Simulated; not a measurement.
# Mg2Cu4O6, PBE: a self-consistent calculation at fixed positions

Program: an electronic-structure code (development build), plane waves with its own PAW datasets. The cell is a slab in vacuum. It was generated, and needn't be a real material.

## Input

Lengths are in Å, energies in eV and positions fractional. Keys for the starting density, mixing and convergence are left out.

```yaml
crystal:
  lattice:
    - [3.207681, 0.0, 0.0]
    - [-0.310171, 9.320689, 0.0]
    - [0.0, 0.0, 19.13906748]
  atoms:
    - { symbol: Mg, position: [0.325985, 0.769648, 0.55236751] }
    - { symbol: Mg, position: [0.615419, 0.256627, 0.45057697] }
    - { symbol: Cu, position: [0.796494, 0.916866, 0.44936754] }
    - { symbol: Cu, position: [0.787048, 0.591055, 0.44853287] }
    - { symbol: Cu, position: [0.126978, 0.097449, 0.55251595] }
    - { symbol: Cu, position: [0.130026, 0.434938, 0.55574028] }
    - { symbol: O, position: [0.442326, 0.762527, 0.44848663] }
    - { symbol: O, position: [0.499241, 0.269896, 0.55538662] }
    - { symbol: O, position: [0.848364, 0.92391, 0.55588223] }
    - { symbol: O, position: [0.8321, 0.613006, 0.55233831] }
    - { symbol: O, position: [0.119046, 0.098369, 0.44468882] }
    - { symbol: O, position: [0.103782, 0.410752, 0.44411777] }
kpoints:
  mp_grid: { grid: [6, 2, 1], shift: [0.0, 0.5, 0.0] }
magnetization:
  spin_polarized: false
scf:
  occupations: { method: fermi_dirac }
  lower_state_search: "off"
hamiltonian:
  pseudopotentials: { kind: paw }
  xc: pbe
efield:
  axis: 3
  dipole_correction: true
basis:
  ecutwfc: 420
```

## Result

- Free energy: -33748.9369 eV per cell, -2812.4114 eV per atom (its zero depends on the PAW datasets)
- Energy extrapolated to zero smearing: -33748.7665 eV per cell
- Valence electrons: 132
- k-points at the start of the run: 6
- Spin: not polarised

Electrons near each atom are the smooth valence density's integral over a sphere (radii in Å: Mg 1.40, Cu 1.40, O 0.95). The spheres may overlap, only waves up to 11 Å⁻¹ are summed, and the values aren't ionic charges.

| Atom | Electrons |
|---|---|
| Mg 1 | 9.35 |
| Mg 2 | 9.32 |
| Cu 3 | 18.92 |
| Cu 4 | 18.59 |
| Cu 5 | 18.84 |
| Cu 6 | 18.55 |
| O 7 | 5.65 |
| O 8 | 5.58 |
| O 9 | 5.66 |
| O 10 | 5.62 |
| O 11 | 5.60 |
| O 12 | 5.58 |

Long-wave Fourier components of the smooth valence density, as its integral over the cell times exp(-iG·r), in electrons:

| h k l | d, Å | Re | Im |
|---|---|---|---|
| 0 0 1 | 19.139 | -124 | 0.89 |
| 0 0 2 | 9.569 | 101 | -1.45 |
| 0 1 0 | 9.321 | -0.28 | 1.17 |
| 0 1 1 | 8.380 | 5.70 | -1.68 |
| 0 1 -1 | 8.380 | -5.38 | -0.78 |
| 0 1 2 | 6.677 | -10.1 | 2.19 |
| 0 1 -2 | 6.677 | 10.5 | 0.57 |
| 0 0 3 | 6.380 | -66.7 | 1.46 |
| 0 1 3 | 5.265 | 12.9 | -2.52 |
| 0 1 -3 | 5.265 | -14.2 | -0.53 |
| 0 0 4 | 4.785 | 28.1 | -0.84 |
| 0 2 0 | 4.660 | 13.6 | -0.54 |
| 0 2 1 | 4.528 | -12.6 | 1.30 |
| 0 2 -1 | 4.528 | -12.8 | -0.08 |

This state isn't known to be the ground state.
